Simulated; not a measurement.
# O2IrNa, PBE: a self-consistent calculation at fixed positions

Program: an electronic-structure code (development build), plane waves with its own PAW datasets. The cell is a known structure type with other elements put in, at an estimated volume. It was generated, and needn't be a real material.

## Input

Lengths are in Å, energies in eV and positions fractional. Keys for the starting density, mixing and convergence are left out.

```yaml
crystal:
  lattice:
    - [0.0, 2.93679067, 0.0]
    - [2.73655549, -1.46839533, 0.0]
    - [-0.72633197, 1.46839533, -5.37658663]
  atoms:
    - { symbol: O, position: [0.278, 0.761, 0.205] }
    - { symbol: O, position: [0.722, 0.239, 0.795] }
    - { symbol: Ir, position: [0.0, 0.0, 0.0], spin: 1, spin_axis: [1.0, 0.0, 0.0] }
    - { symbol: Na, position: [0.5, 0.5, 0.5] }
kpoints:
  mp_grid: { grid: [7, 7, 4], shift: [0.0, 0.0, 0.5] }
magnetization:
  noncollinear: true
  spin_orbit: false
  spin_spiral: { q: [0.0, 0.0, 0.0] }
scf:
  occupations: { method: fermi_dirac, width: 0.0567 }
hamiltonian:
  pseudopotentials: { kind: paw }
  xc: pbe
basis:
  ecutwfc: 420
```

## Result

- Free energy: -14554.6793 eV per cell, -3638.6698 eV per atom (its zero depends on the PAW datasets)
- Energy extrapolated to zero smearing: -14554.6793 eV per cell
- Valence electrons: 38
- k-points at the start of the run: 98
- Spin: spinor wavefunctions, with every site's spin moment under 0.01 μB

Electrons near each atom are the smooth valence density's integral over a sphere (radii in Å: O 0.95, Ir 1.40, Na 1.40). The spheres may overlap, only waves up to 11 Å⁻¹ are summed, and the values aren't ionic charges.

| Atom | Electrons |
|---|---|
| O 1 | 5.75 |
| O 2 | 5.75 |
| Ir 3 | 16.48 |
| Na 4 | 8.49 |

Long-wave Fourier components of the smooth valence density, as its integral over the cell times exp(-iG·r), in electrons:

| h k l | d, Å | Re | Im |
|---|---|---|---|
| 0 0 1 | 5.377 | 9.24 | 0.00 |
| 0 1 0 | 2.712 | 3.16 | 0.00 |
| 0 0 2 | 2.688 | 8.14 | 0.00 |
| 0 1 -1 | 2.563 | 7.16 | 0.00 |
| 1 0 0 | 2.548 | 0.79 | 0.00 |
| 1 -1 1 | 2.548 | 0.79 | 0.00 |
| 1 0 1 | 2.475 | 6.49 | 0.00 |
| 1 -1 0 | 2.475 | 6.49 | 0.00 |
| 0 1 1 | 2.301 | 20.1 | 0.00 |
| 1 0 -1 | 2.162 | 18.1 | 0.00 |
| 1 -1 2 | 2.162 | 18.1 | 0.00 |
| 0 1 -2 | 2.051 | -2.95 | 0.00 |
| 1 0 2 | 2.035 | -1.68 | 0.00 |
| 1 -1 -1 | 2.035 | -1.68 | 0.00 |

This state isn't known to be the ground state.
